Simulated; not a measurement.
# O8Mn2Sb2, a composed functional: a self-consistent calculation at fixed positions

Program: an electronic-structure code (development build), plane waves with its own PAW datasets. The cell is a known structure type with other elements put in, then strained and with its atoms displaced. It was generated, and needn't be a real material.

## Input

Lengths are in Å, energies in eV and positions fractional. Keys for the starting density, mixing and convergence are left out.

```yaml
crystal:
  lattice:
    - [4.822312, 0.003484, -0.005705]
    - [0.004165, 5.761253, 0.006656]
    - [-0.134139, 0.005849, 5.157096]
  atoms:
    - { symbol: O, position: [0.243862, 0.125336, 0.594879] }
    - { symbol: O, position: [0.76492, 0.115417, 0.884108] }
    - { symbol: O, position: [0.755402, 0.8692, 0.403536] }
    - { symbol: O, position: [0.238608, 0.876134, 0.100875] }
    - { symbol: O, position: [0.281164, 0.39565, 0.060825] }
    - { symbol: O, position: [0.725404, 0.40237, 0.441584] }
    - { symbol: O, position: [0.703331, 0.599213, 0.91609] }
    - { symbol: O, position: [0.292563, 0.605024, 0.560424] }
    - { symbol: Mn, position: [0.502781, 0.67761, 0.243615] }
    - { symbol: Mn, position: [0.499284, 0.322717, 0.744425] }
    - { symbol: Sb, position: [0.999632, 0.17363, 0.249811] }
    - { symbol: Sb, position: [0.009995, 0.812146, 0.756253] }
kpoints:
  mp_grid: { grid: [4, 3, 4], shift: [0.0, 0.0, 0.0] }
magnetization:
  spin_polarized: false
scf:
  occupations: { method: methfessel_paxton, width: 0.0116 }
  lower_state_search: "off"
hamiltonian:
  pseudopotentials: { kind: paw }
  xc:
    exchange: { pbe: { weight: 1.0, kappa: 1.229, mu: 0.253 } }
    correlation: lyp
basis:
  ecutwfc: 420
```

## Result

- Free energy: -25436.4382 eV per cell, -2119.7032 eV per atom (its zero depends on the PAW datasets)
- Energy extrapolated to zero smearing: -25436.4382 eV per cell
- Valence electrons: 108
- k-points at the start of the run: 26
- Spin: not polarised

Electrons near each atom are the smooth valence density's integral over a sphere (radii in Å: O 0.95, Mn 1.40, Sb 1.40). The spheres may overlap, only waves up to 11 Å⁻¹ are summed, and the values aren't ionic charges.

| Atom | Electrons |
|---|---|
| O 1 | 5.69 |
| O 2 | 5.67 |
| O 3 | 5.68 |
| O 4 | 5.72 |
| O 5 | 5.62 |
| O 6 | 5.62 |
| O 7 | 5.64 |
| O 8 | 5.64 |
| Mn 9 | 15.22 |
| Mn 10 | 15.24 |
| Sb 11 | 13.07 |
| Sb 12 | 13.11 |

Long-wave Fourier components of the smooth valence density, as its integral over the cell times exp(-iG·r), in electrons:

| h k l | d, Å | Re | Im |
|---|---|---|---|
| 0 1 0 | 5.761 | -3.27 | 0.88 |
| 0 0 1 | 5.157 | -0.38 | 1.13 |
| 1 0 0 | 4.821 | -5.69 | -0.53 |
| 0 1 1 | 3.847 | 6.16 | -0.05 |
| 0 1 -1 | 3.838 | -5.37 | 1.92 |
| 1 1 0 | 3.700 | 22.8 | -0.81 |
| 1 -1 0 | 3.694 | 22.8 | -0.11 |
| 1 0 -1 | 3.570 | 0.85 | -0.33 |
| 1 0 1 | 3.475 | 0.09 | -1.28 |
| 1 -1 -1 | 3.035 | -32.9 | 1.53 |
| 1 1 -1 | 3.034 | 33.9 | -0.21 |
| 1 1 1 | 2.979 | -31.3 | 0.57 |
| 1 -1 1 | 2.972 | 32.4 | -0.10 |
| 0 2 0 | 2.881 | -17.8 | -0.96 |

This state isn't known to be the ground state.
